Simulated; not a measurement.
# Br6K2, PBE: a self-consistent calculation at fixed positions

Program: an electronic-structure code (development build), plane waves with its own PAW datasets. The cell is a known structure type with other elements put in, at an estimated volume. It was generated, and needn't be a real material.

## Input

Lengths are in Å, energies in eV and positions fractional. Keys for the starting density, mixing and convergence are left out.

```yaml
crystal:
  lattice:
    - [7.922683, 0.0, 0.0]
    - [-3.961342, 6.861245, 0.0]
    - [0.0, 0.0, 4.522648]
  atoms:
    - { symbol: Br, position: [0.3877, 0.3019, 0.25] }
    - { symbol: Br, position: [0.0858, 0.3877, 0.75] }
    - { symbol: Br, position: [0.6981, 0.0858, 0.25] }
    - { symbol: Br, position: [0.6123, 0.6981, 0.75] }
    - { symbol: Br, position: [0.9142, 0.6123, 0.25] }
    - { symbol: Br, position: [0.3019, 0.9142, 0.75] }
    - { symbol: K, position: [0.3333, 0.6667, 0.25] }
    - { symbol: K, position: [0.6666, 0.3333, 0.75] }
kpoints:
  mp_grid: { grid: [3, 3, 4], shift: [0.0, 0.0, 0.5] }
magnetization:
  spin_polarized: false
scf:
  occupations: { method: fermi_dirac }
  lower_state_search: "off"
hamiltonian:
  pseudopotentials: { kind: paw }
  xc: pbe
basis:
  ecutwfc: 420
```

## Result

- Free energy: -19777.8769 eV per cell, -2472.2346 eV per atom (its zero depends on the PAW datasets)
- Energy extrapolated to zero smearing: -19777.6300 eV per cell
- Valence electrons: 60
- k-points at the start of the run: 10
- Spin: not polarised

Electrons near each atom are the smooth valence density's integral over a sphere (radii in Å: Br 1.40, K 1.40). The spheres may overlap, only waves up to 11 Å⁻¹ are summed, and the values aren't ionic charges.

| Atom | Electrons |
|---|---|
| Br 1 | 5.88 |
| Br 2 | 5.88 |
| Br 3 | 5.88 |
| Br 4 | 5.88 |
| Br 5 | 5.88 |
| Br 6 | 5.88 |
| K 7 | 7.93 |
| K 8 | 7.93 |

Long-wave Fourier components of the smooth valence density, as its integral over the cell times exp(-iG·r), in electrons:

| h k l | d, Å | Re | Im |
|---|---|---|---|
| 1 -1 0 | 6.861 | -10.4 | 0.00 |
| 0 1 0 | 6.861 | -10.4 | 0.00 |
| 1 0 0 | 6.861 | -10.4 | 0.00 |
| 1 -2 0 | 3.961 | 2.89 | 0.00 |
| 2 -1 0 | 3.961 | 2.89 | 0.01 |
| 1 1 0 | 3.961 | 2.89 | 0.00 |
| 1 -1 1 | 3.776 | 3.96 | 0.00 |
| 1 -1 -1 | 3.776 | -3.96 | 0.00 |
| 0 1 1 | 3.776 | 3.96 | 0.00 |
| 0 1 -1 | 3.776 | -3.96 | 0.00 |
| 1 0 1 | 3.776 | -3.96 | 0.00 |
| 1 0 -1 | 3.776 | 3.96 | 0.00 |
| 2 -2 0 | 3.431 | -6.71 | 0.00 |
| 0 2 0 | 3.431 | -6.72 | 0.00 |

This state isn't known to be the ground state.
